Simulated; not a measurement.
# IrN6Ba2Ca, r2SCAN: a self-consistent calculation at fixed positions

Program: an electronic-structure code (development build), plane waves with its own PAW datasets. The cell is a known structure type with other elements put in, at an estimated volume. It was generated, and needn't be a real material.

## Input

Lengths are in Å, energies in eV and positions fractional. Keys for the starting density, mixing and convergence are left out.

```yaml
crystal:
  lattice:
    - [6.07019563, 0.0, 0.0]
    - [2.99094906, 5.28218866, 0.0]
    - [2.99094906, 1.74357129, 4.98612423]
  atoms:
    - { symbol: Ir, position: [0.5, 0.5, 0.5] }
    - { symbol: "N", position: [0.7222, 0.7222, 0.2747] }
    - { symbol: "N", position: [0.2747, 0.7222, 0.7222] }
    - { symbol: "N", position: [0.7222, 0.2747, 0.7222] }
    - { symbol: "N", position: [0.2778, 0.2778, 0.7253] }
    - { symbol: "N", position: [0.2778, 0.7253, 0.2778] }
    - { symbol: "N", position: [0.7253, 0.2778, 0.2778] }
    - { symbol: Ba, position: [0.2505, 0.2505, 0.2505] }
    - { symbol: Ba, position: [0.7495, 0.7495, 0.7495] }
    - { symbol: Ca, position: [0.0, 0.0, 0.0] }
kpoints:
  mp_grid: { grid: [4, 4, 4], shift: [0.0, 0.0, 0.0] }
magnetization:
  spin_polarized: false
scf:
  occupations: { method: gaussian, width: 0.1999 }
  lower_state_search: "off"
hamiltonian:
  pseudopotentials: { kind: paw }
  xc: r2scan
basis:
  ecutwfc: 500
```

## Result

- Free energy: -28005.1488 eV per cell, -2800.5149 eV per atom (its zero depends on the PAW datasets)
- Energy extrapolated to zero smearing: -28005.0631 eV per cell
- Valence electrons: 77
- k-points at the start of the run: 13
- Spin: not polarised

Electrons near each atom are the smooth valence density's integral over a sphere (radii in Å: Ir 1.40, N 1.02, Ba 1.40, Ca 1.40). The spheres may overlap, only waves up to 11 Å⁻¹ are summed, and the values aren't ionic charges.

| Atom | Electrons |
|---|---|
| Ir 1 | 17.25 |
| N 2 | 4.75 |
| N 3 | 4.75 |
| N 4 | 4.75 |
| N 5 | 4.75 |
| N 6 | 4.75 |
| N 7 | 4.75 |
| Ba 8 | 7.34 |
| Ba 9 | 7.34 |
| Ca 10 | 8.71 |

Long-wave Fourier components of the smooth valence density, as its integral over the cell times exp(-iG·r), in electrons:

| h k l | d, Å | Re | Im |
|---|---|---|---|
| 0 0 1 | 4.986 | -10.1 | 0.00 |
| 1 0 0 | 4.986 | -10.1 | 0.00 |
| 0 1 0 | 4.986 | -10.1 | 0.00 |
| 1 1 1 | 4.938 | -10.6 | 0.00 |
| 1 0 1 | 4.308 | 17.5 | 0.00 |
| 0 1 1 | 4.308 | 17.5 | 0.00 |
| 1 1 0 | 4.308 | 17.5 | 0.00 |
| 1 0 -1 | 3.057 | 16.4 | 0.00 |
| 0 1 -1 | 3.057 | 16.4 | 0.00 |
| 1 -1 0 | 3.057 | 16.4 | 0.00 |
| 2 1 1 | 3.035 | 16.4 | 0.00 |
| 1 1 2 | 3.035 | 16.4 | 0.00 |
| 1 2 1 | 3.035 | 16.4 | 0.00 |
| 1 1 -1 | 2.606 | -2.32 | 0.00 |

This state isn't known to be the ground state.
